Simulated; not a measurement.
# Sn2P2Zn2, a composed functional: a self-consistent calculation at fixed positions

Program: an electronic-structure code (development build), plane waves with its own PAW datasets. The cell is a known structure type with other elements put in, then strained and with its atoms displaced. It was generated, and needn't be a real material.

## Input

Lengths are in Å, energies in eV and positions fractional. Keys for the starting density, mixing and convergence are left out.

```yaml
crystal:
  lattice:
    - [2.125121, 3.589854, -0.042537]
    - [-2.15221, 3.605494, -0.010369]
    - [-0.067383, -0.063984, 8.808062]
  atoms:
    - { symbol: Sn, position: [0.344379, 0.341324, 0.258729] }
    - { symbol: Sn, position: [0.621771, 0.706486, 0.750948] }
    - { symbol: P, position: [0.018305, 0.98083, 0.999393] }
    - { symbol: P, position: [0.010207, 0.008302, 0.496292] }
    - { symbol: Zn, position: [0.296561, 0.354224, 0.74873] }
    - { symbol: Zn, position: [0.641292, 0.713982, 0.255575] }
kpoints:
  mp_grid: { grid: [5, 5, 2], shift: [0.5, 0.5, 0.5] }
magnetization:
  spin_polarized: false
scf:
  occupations: { method: methfessel_paxton, width: 0.01 }
  lower_state_search: "off"
hamiltonian:
  pseudopotentials: { kind: paw }
  xc: { exchange: b88, correlation: lyp }
basis:
  ecutwfc: 420
```

## Result

- Free energy: -20252.7844 eV per cell, -3375.4641 eV per atom (its zero depends on the PAW datasets)
- Energy extrapolated to zero smearing: -20252.7844 eV per cell
- Valence electrons: 62
- k-points at the start of the run: 25
- Spin: not polarised

Electrons near each atom are the smooth valence density's integral over a sphere (radii in Å: Sn 1.40, P 1.39, Zn 1.40). The spheres may overlap, only waves up to 11 Å⁻¹ are summed, and the values aren't ionic charges.

| Atom | Electrons |
|---|---|
| Sn 1 | 12.39 |
| Sn 2 | 12.38 |
| P 3 | 4.01 |
| P 4 | 4.04 |
| Zn 5 | 11.48 |
| Zn 6 | 11.51 |

Long-wave Fourier components of the smooth valence density, as its integral over the cell times exp(-iG·r), in electrons:

| h k l | d, Å | Re | Im |
|---|---|---|---|
| 0 0 1 | 8.807 | -1.11 | -0.06 |
| 0 0 2 | 4.403 | -34.6 | 1.98 |
| 0 1 0 | 3.689 | -10.4 | 3.03 |
| 1 0 0 | 3.664 | -15.7 | -3.43 |
| 1 1 0 | 3.597 | -14.2 | 0.29 |
| 0 1 1 | 3.409 | 0.04 | -0.46 |
| 1 0 -1 | 3.408 | -1.45 | -1.41 |
| 0 1 -1 | 3.396 | 0.64 | 1.66 |
| 1 0 1 | 3.359 | 2.36 | 1.72 |
| 1 1 -1 | 3.348 | -1.26 | 0.44 |
| 1 1 1 | 3.313 | 2.04 | -0.52 |
| 0 0 3 | 2.936 | 2.26 | -0.26 |
| 1 0 -2 | 2.845 | 20.4 | 3.03 |
| 0 1 2 | 2.836 | 16.0 | -2.79 |

This state isn't known to be the ground state.
